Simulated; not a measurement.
# S6Na5, a composed functional: a self-consistent calculation at fixed positions

Program: an electronic-structure code (development build), plane waves with its own PAW datasets. The cell is a crystal's, with a point defect. It was generated, and needn't be a real material.

## Input

Lengths are in Å, energies in eV and positions fractional. Keys for the starting density, mixing and convergence are left out.

```yaml
crystal:
  lattice:
    - [-0.056713, -0.029968, 6.51938]
    - [4.600273, -4.86093, 3.240025]
    - [4.607926, 4.811871, -3.323426]
  atoms:
    - { symbol: S, position: [0.008537, 0.303945, 0.2852] }
    - { symbol: S, position: [0.335677, 0.667981, 0.311944] }
    - { symbol: S, position: [0.991444, 0.702598, 0.725795] }
    - { symbol: S, position: [0.688508, 0.300352, 0.650897] }
    - { symbol: S, position: [0.703519, 0.509981, 0.502659] }
    - { symbol: S, position: [0.264029, 0.490447, 0.509266] }
    - { symbol: Na, position: [0.951215, 0.007681, 0.965385] }
    - { symbol: Na, position: [0.509764, 0.003342, 0.401602] }
    - { symbol: Na, position: [0.553551, 0.548898, 0.999065] }
    - { symbol: Na, position: [0.126924, 0.983364, 0.595941] }
    - { symbol: Na, position: [0.094523, 0.414874, 0.989391] }
kpoints:
  mp_grid: { grid: [4, 3, 3], shift: [0.5, 0.0, 0.5] }
magnetization:
  spin_polarized: false
scf:
  occupations: { method: cold, width: 0.2631 }
  lower_state_search: "off"
hamiltonian:
  pseudopotentials: { kind: paw }
  xc: { exchange: r2scan, correlation: pbesol }
basis:
  ecutwfc: 500
```

## Result

- Free energy: -12905.5812 eV per cell, -1173.2347 eV per atom (its zero depends on the PAW datasets)
- Energy extrapolated to zero smearing: -12905.5758 eV per cell
- Valence electrons: 81
- k-points at the start of the run: 18
- Spin: not polarised

Electrons near each atom are the smooth valence density's integral over a sphere (radii in Å: S 1.32, Na 1.40). The spheres may overlap, only waves up to 11 Å⁻¹ are summed, and the values aren't ionic charges.

| Atom | Electrons |
|---|---|
| S 1 | 5.22 |
| S 2 | 5.42 |
| S 3 | 5.22 |
| S 4 | 5.43 |
| S 5 | 5.45 |
| S 6 | 5.21 |
| Na 7 | 8.30 |
| Na 8 | 8.20 |
| Na 9 | 8.19 |
| Na 10 | 8.16 |
| Na 11 | 8.22 |

Long-wave Fourier components of the smooth valence density, as its integral over the cell times exp(-iG·r), in electrons:

| h k l | d, Å | Re | Im |
|---|---|---|---|
| 0 1 0 | 6.694 | -7.95 | -1.67 |
| 0 0 1 | 6.624 | -6.07 | 2.18 |
| 1 1 -1 | 5.424 | 9.17 | -7.49 |
| 1 0 0 | 5.377 | 8.15 | -4.55 |
| 1 0 -1 | 5.365 | 14.8 | -6.63 |
| 1 1 0 | 5.276 | 11.4 | -6.14 |
| 0 1 -1 | 4.821 | -6.60 | -3.01 |
| 0 1 1 | 4.603 | -10.2 | 0.57 |
| 1 1 -2 | 3.589 | 6.74 | 6.99 |
| 1 -1 0 | 3.583 | 3.51 | 4.39 |
| 1 2 -1 | 3.583 | 0.19 | 3.82 |
| 1 0 1 | 3.535 | 6.25 | 13.0 |
| 1 -1 -1 | 3.533 | 0.41 | 5.12 |
| 1 0 -2 | 3.525 | -0.34 | 6.79 |

This state isn't known to be the ground state.
